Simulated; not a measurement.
# Ca2W2O8, PBE: a self-consistent calculation at fixed positions

Program: an electronic-structure code (development build), plane waves with its own PAW datasets. The cell matches entry 9009626 of the Crystallography Open Database, at 1.019 times its volume per atom.

## Input

Lengths are in Å, energies in eV and positions fractional. Keys for the starting density, mixing and convergence are left out.

```yaml
crystal:
  lattice:
    - [0.0, 5.275615, 0.0]
    - [5.275615, 0.0, 0.0]
    - [2.637808, 2.637808, -5.722335]
  atoms:
    - { symbol: Ca, position: [0.875, 0.625, 0.75] }
    - { symbol: Ca, position: [0.125, 0.375, 0.25] }
    - { symbol: W, position: [0.375, 0.125, 0.75] }
    - { symbol: W, position: [0.625, 0.875, 0.25] }
    - { symbol: O, position: [0.2192, 0.3613, 0.5788] }
    - { symbol: O, position: [0.8613, 0.202, 0.0788] }
    - { symbol: O, position: [0.702, 0.0599, 0.5788] }
    - { symbol: O, position: [0.5599, 0.7192, 0.0788] }
    - { symbol: O, position: [0.7808, 0.6387, 0.4212] }
    - { symbol: O, position: [0.1387, 0.798, 0.9212] }
    - { symbol: O, position: [0.298, 0.9401, 0.4212] }
    - { symbol: O, position: [0.4401, 0.2808, 0.9212] }
kpoints:
  mp_grid: { grid: [4, 4, 3], shift: [0.5, 0.5, 0.5] }
magnetization:
  spin_polarized: false
scf:
  occupations: { method: fermi_dirac }
  lower_state_search: "off"
hamiltonian:
  pseudopotentials: { kind: paw }
  xc: pbe
basis:
  ecutwfc: 420
```

## Result

- Free energy: -28955.0234 eV per cell, -2412.9186 eV per atom (its zero depends on the PAW datasets)
- Energy extrapolated to zero smearing: -28955.0234 eV per cell
- Valence electrons: 96
- k-points at the start of the run: 24
- Spin: not polarised

Electrons near each atom are the smooth valence density's integral over a sphere (radii in Å: Ca 1.40, W 1.40, O 0.95). The spheres may overlap, only waves up to 11 Å⁻¹ are summed, and the values aren't ionic charges.

| Atom | Electrons |
|---|---|
| Ca 1 | 8.44 |
| Ca 2 | 8.44 |
| W 3 | 13.94 |
| W 4 | 13.94 |
| O 5 | 5.78 |
| O 6 | 5.78 |
| O 7 | 5.78 |
| O 8 | 5.78 |
| O 9 | 5.78 |
| O 10 | 5.78 |
| O 11 | 5.78 |
| O 12 | 5.78 |

Long-wave Fourier components of the smooth valence density, as its integral over the cell times exp(-iG·r), in electrons:

| h k l | d, Å | Re | Im |
|---|---|---|---|
| 0 1 0 | 4.791 | 8.11 | 0.00 |
| 0 1 1 | 4.791 | 8.11 | 0.00 |
| 1 0 0 | 4.791 | -8.11 | 0.00 |
| 1 0 1 | 4.791 | 8.11 | 0.00 |
| 1 1 0 | 3.125 | -27.0 | 0.00 |
| 1 1 2 | 3.125 | 27.0 | 0.00 |
| 1 -1 1 | 3.125 | 27.0 | 0.00 |
| 1 -1 -1 | 3.125 | -27.0 | 0.00 |
| 0 1 2 | 3.091 | -8.82 | 0.00 |
| 0 1 -1 | 3.091 | -8.82 | 0.00 |
| 1 0 2 | 3.091 | 8.82 | 0.00 |
| 1 0 -1 | 3.091 | -8.82 | 0.00 |
| 0 0 2 | 2.861 | -5.28 | 0.00 |
| 0 2 1 | 2.638 | 0.86 | 0.00 |

This state isn't known to be the ground state.
